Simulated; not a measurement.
# Pb6Y2, r2SCAN: a self-consistent calculation at fixed positions

Program: an electronic-structure code (development build), plane waves with its own PAW datasets. The cell is strained, with displaced atoms. It was generated, and needn't be a real material.

## Input

Lengths are in Å, energies in eV and positions fractional. Keys for the starting density, mixing and convergence are left out.

```yaml
crystal:
  lattice:
    - [4.850977, -0.029071, -4.760108]
    - [-0.030196, 4.783335, -0.001125]
    - [4.935297, -0.031321, 4.844427]
  atoms:
    - { symbol: Pb, position: [0.255111, 0.447106, 0.693362] }
    - { symbol: Pb, position: [0.765595, 0.50975, 0.194834] }
    - { symbol: Pb, position: [0.983252, 0.005534, 0.475562] }
    - { symbol: Pb, position: [0.541593, 0.93754, 0.040165] }
    - { symbol: Pb, position: [0.205169, 0.530156, 0.234826] }
    - { symbol: Pb, position: [0.728684, 0.563606, 0.723861] }
    - { symbol: "Y", position: [0.995006, 0.068893, 0.038947] }
    - { symbol: "Y", position: [0.503094, 0.020415, 0.48639] }
kpoints:
  mp_grid: { grid: [3, 4, 3], shift: [0.5, 0.5, 0.5] }
magnetization:
  spin_polarized: false
scf:
  occupations: { method: fermi_dirac }
  lower_state_search: "off"
hamiltonian:
  pseudopotentials: { kind: paw }
  xc: r2scan
basis:
  ecutwfc: 500
```

## Result

- Free energy: -79245.2701 eV per cell, -9905.6588 eV per atom (its zero depends on the PAW datasets)
- Energy extrapolated to zero smearing: -79245.1988 eV per cell
- Valence electrons: 106
- k-points at the start of the run: 18
- Spin: not polarised

Electrons near each atom are the smooth valence density's integral over a sphere (radii in Å: Pb 1.40, Y 1.40). The spheres may overlap, only waves up to 11 Å⁻¹ are summed, and the values aren't ionic charges.

| Atom | Electrons |
|---|---|
| Pb 1 | 12.10 |
| Pb 2 | 12.26 |
| Pb 3 | 12.14 |
| Pb 4 | 12.18 |
| Pb 5 | 12.17 |
| Pb 6 | 12.09 |
| Y 7 | 8.94 |
| Y 8 | 8.82 |

Long-wave Fourier components of the smooth valence density, as its integral over the cell times exp(-iG·r), in electrons:

| h k l | d, Å | Re | Im |
|---|---|---|---|
| 0 0 1 | 6.914 | -1.41 | -8.09 |
| 1 0 0 | 6.795 | 2.90 | 5.19 |
| 1 0 1 | 4.892 | -3.87 | 0.30 |
| 1 0 -1 | 4.802 | -4.48 | 12.2 |
| 0 1 0 | 4.783 | -5.76 | 2.71 |
| 0 1 -1 | 3.950 | -2.83 | 7.34 |
| 1 -1 0 | 3.927 | 4.72 | 9.11 |
| 0 1 1 | 3.917 | 0.47 | -1.85 |
| 1 1 0 | 3.896 | -8.01 | -2.22 |
| 0 0 2 | 3.457 | -2.84 | -19.0 |
| 1 -1 1 | 3.442 | -4.79 | 14.2 |
| 1 1 1 | 3.399 | -4.47 | -10.9 |
| 2 0 0 | 3.397 | -4.75 | -6.81 |
| 1 1 -1 | 3.389 | -5.02 | -5.69 |

This state isn't known to be the ground state.
